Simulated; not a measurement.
# NaLuS2O8, a composed functional: a self-consistent calculation at fixed positions

Program: an electronic-structure code (development build), plane waves with its own PAW datasets. The cell is a crystal's, with a point defect. It was generated, and needn't be a real material.

## Input

Lengths are in Å, energies in eV and positions fractional. Keys for the starting density, mixing and convergence are left out.

```yaml
crystal:
  lattice:
    - [-3.332963, 3.343388, 2.937829]
    - [3.337559, -3.33524, 2.93378]
    - [3.323784, 3.32606, -2.928543]
  atoms:
    - { symbol: Na, position: [0.87882, 0.125272, 0.748228] }
    - { symbol: Lu, position: [0.125325, 0.873773, 0.250187] }
    - { symbol: S, position: [0.632947, 0.384576, 0.260866] }
    - { symbol: S, position: [0.376725, 0.627805, 0.751707] }
    - { symbol: O, position: [0.646799, 0.212621, 0.429128] }
    - { symbol: O, position: [0.218671, 0.290525, 0.577279] }
    - { symbol: O, position: [0.284896, 0.210777, 0.066911] }
    - { symbol: O, position: [0.21495, 0.638911, 0.924174] }
    - { symbol: O, position: [0.355422, 0.781575, 0.575778] }
    - { symbol: O, position: [0.785074, 0.352429, 0.07532] }
    - { symbol: O, position: [0.708566, 0.788835, 0.92748] }
    - { symbol: O, position: [0.784493, 0.705745, 0.427138] }
kpoints:
  mp_grid: { grid: [4, 4, 4], shift: [0.0, 0.0, 0.0] }
magnetization:
  spin_polarized: false
scf:
  occupations: { method: tetrahedron }
  lower_state_search: "off"
hamiltonian:
  pseudopotentials: { kind: paw }
  xc: { exchange: r2scan, correlation: pbe }
basis:
  ecutwfc: 500
```

## Result

- Free energy: -22596.0144 eV per cell, -1883.0012 eV per atom (its zero depends on the PAW datasets)
- Valence electrons: 94
- k-points at the start of the run: 36
- Spin: not polarised

Electrons near each atom are the smooth valence density's integral over a sphere (radii in Å: Na 1.40, Lu 1.40, S 1.32, O 0.95). The spheres may overlap, only waves up to 11 Å⁻¹ are summed, and the values aren't ionic charges.

| Atom | Electrons |
|---|---|
| Na 1 | 8.72 |
| Lu 2 | 22.96 |
| S 3 | 9.62 |
| S 4 | 9.88 |
| O 5 | 5.96 |
| O 6 | 6.00 |
| O 7 | 5.91 |
| O 8 | 6.02 |
| O 9 | 6.04 |
| O 10 | 5.96 |
| O 11 | 6.02 |
| O 12 | 6.07 |

Long-wave Fourier components of the smooth valence density, as its integral over the cell times exp(-iG·r), in electrons:

| h k l | d, Å | Re | Im |
|---|---|---|---|
| 1 -1 0 | 4.720 | -0.37 | -12.6 |
| 0 0 1 | 4.707 | -0.18 | -12.6 |
| 1 0 0 | 4.413 | 10.3 | -9.04 |
| 0 1 0 | 4.408 | 9.87 | 9.01 |
| 1 0 -1 | 4.401 | 9.32 | 8.74 |
| 0 1 -1 | 4.401 | -9.75 | 8.78 |
| 1 -1 1 | 3.335 | -37.6 | 0.99 |
| 1 -1 -1 | 3.331 | 38.0 | -0.03 |
| 1 1 -1 | 2.936 | -0.21 | 10.4 |
| 2 -1 0 | 2.663 | -4.27 | -7.17 |
| 1 0 1 | 2.660 | -3.53 | -7.31 |
| 1 -2 0 | 2.660 | -4.32 | -6.56 |
| 2 -1 -1 | 2.659 | 4.05 | -7.20 |
| 1 -2 1 | 2.659 | -3.65 | 7.29 |

This state isn't known to be the ground state.
